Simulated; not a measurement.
# Co5Ho, a composed functional: a self-consistent calculation at fixed positions

Program: an electronic-structure code (development build), plane waves with its own PAW datasets. The cell is a known structure type with other elements put in, at an estimated volume. It was generated, and needn't be a real material.

## Input

Lengths are in Å, energies in eV and positions fractional. Keys for the starting density, mixing and convergence are left out.

```yaml
crystal:
  lattice:
    - [2.46463909, 4.26887577, 0.0]
    - [-2.46463909, 4.26887577, 0.0]
    - [0.0, 0.0, 3.94600392]
  atoms:
    - { symbol: Co, position: [0.5, 0.5, 0.5] }
    - { symbol: Co, position: [0.5, 0.0, 0.5] }
    - { symbol: Co, position: [0.0, 0.5, 0.5] }
    - { symbol: Co, position: [0.3333, 0.3334, 0.0] }
    - { symbol: Co, position: [0.6666, 0.6667, 0.0] }
    - { symbol: Ho, position: [0.0, 0.0, 0.0] }
kpoints:
  mp_grid: { grid: [4, 4, 5], shift: [0.0, 0.0, 0.5] }
magnetization:
  spin_polarized: false
scf:
  occupations: { method: methfessel_paxton, width: 0.1839 }
  lower_state_search: "off"
hamiltonian:
  pseudopotentials: { kind: paw }
  xc: { exchange: { pbe: 0.52, b88: 0.48 }, correlation: pbe }
basis:
  ecutwfc: 420
```

## Result

- Free energy: -36980.5410 eV per cell, -6163.4235 eV per atom (its zero depends on the PAW datasets)
- Energy extrapolated to zero smearing: -36980.5209 eV per cell
- Valence electrons: 106
- k-points at the start of the run: 21
- Spin: not polarised

Electrons near each atom are the smooth valence density's integral over a sphere (radii in Å: Co 1.39, Ho 1.40). The spheres may overlap, only waves up to 11 Å⁻¹ are summed, and the values aren't ionic charges.

| Atom | Electrons |
|---|---|
| Co 1 | 16.92 |
| Co 2 | 16.92 |
| Co 3 | 16.92 |
| Co 4 | 16.91 |
| Co 5 | 16.91 |
| Ho 6 | 18.99 |

Long-wave Fourier components of the smooth valence density, as its integral over the cell times exp(-iG·r), in electrons:

| h k l | d, Å | Re | Im |
|---|---|---|---|
| 0 1 0 | 4.269 | -12.5 | 0.00 |
| 1 0 0 | 4.269 | -12.5 | 0.00 |
| 1 1 0 | 4.269 | -12.5 | 0.00 |
| 0 0 1 | 3.946 | 1.80 | 0.00 |
| 0 1 1 | 2.898 | 13.2 | 0.00 |
| 0 1 -1 | 2.898 | 13.2 | 0.00 |
| 1 0 1 | 2.898 | 13.2 | 0.00 |
| 1 0 -1 | 2.898 | 13.2 | 0.00 |
| 1 1 1 | 2.898 | 13.2 | 0.00 |
| 1 1 -1 | 2.898 | 13.2 | 0.00 |
| 1 -1 0 | 2.465 | 22.7 | 0.01 |
| 1 2 0 | 2.465 | 22.7 | -0.01 |
| 2 1 0 | 2.465 | 22.7 | 0.01 |
| 0 2 0 | 2.134 | 30.2 | 0.01 |

This state isn't known to be the ground state.
